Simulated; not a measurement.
# LiCl, r2SCAN: a self-consistent calculation at fixed positions

Program: an electronic-structure code (development build), plane waves with its own PAW datasets. The cell is disordered. It was generated, and needn't be a real material.

## Input

Lengths are in Å, energies in eV and positions fractional. Keys for the starting density, mixing and convergence are left out.

```yaml
crystal:
  lattice:
    - [3.255333, -0.781141, 0.371305]
    - [0.25799, 3.018371, 0.404006]
    - [-0.365325, -0.016227, 3.773492]
  atoms:
    - { symbol: Li, position: [0.727862, 0.267408, 0.305118] }
    - { symbol: Cl, position: [0.244473, 0.635606, 0.761663] }
kpoints:
  mp_grid: { grid: [5, 6, 5], shift: [0.0, 0.0, 0.0] }
magnetization:
  spin_polarized: false
scf:
  occupations: { method: cold, width: 0.1212 }
  lower_state_search: "off"
hamiltonian:
  pseudopotentials: { kind: paw }
  xc: r2scan
basis:
  ecutwfc: 500
```

## Result

- Free energy: -1291.9571 eV per cell, -645.9786 eV per atom (its zero depends on the PAW datasets)
- Energy extrapolated to zero smearing: -1291.9571 eV per cell
- Valence electrons: 10
- k-points at the start of the run: 76
- Spin: not polarised

Electrons near each atom are the smooth valence density's integral over a sphere (radii in Å: Li 1.40, Cl 1.28). The spheres may overlap, only waves up to 11 Å⁻¹ are summed, and the values aren't ionic charges.

| Atom | Electrons |
|---|---|
| Li 1 | 2.34 |
| Cl 2 | 6.25 |

Long-wave Fourier components of the smooth valence density, as its integral over the cell times exp(-iG·r), in electrons:

| h k l | d, Å | Re | Im |
|---|---|---|---|
| 0 0 1 | 3.762 | -0.35 | 2.81 |
| 1 0 0 | 3.337 | -0.12 | -2.25 |
| 0 1 0 | 3.006 | -2.58 | 0.89 |
| 1 0 1 | 2.539 | 4.25 | -0.44 |
| 0 1 1 | 2.503 | -3.54 | -0.80 |
| 1 0 -1 | 2.455 | -3.86 | -1.03 |
| 1 -1 0 | 2.402 | -3.41 | 1.07 |
| 0 1 -1 | 2.220 | 2.86 | 1.71 |
| 1 1 0 | 2.096 | 2.70 | 1.13 |
| 1 -1 -1 | 2.095 | 1.78 | 0.01 |
| 1 -1 1 | 1.960 | -0.71 | 0.58 |
| 1 1 1 | 1.920 | -1.19 | -0.51 |
| 0 0 2 | 1.881 | -2.13 | 1.07 |
| 1 1 -1 | 1.753 | 0.05 | 0.80 |

This state isn't known to be the ground state.
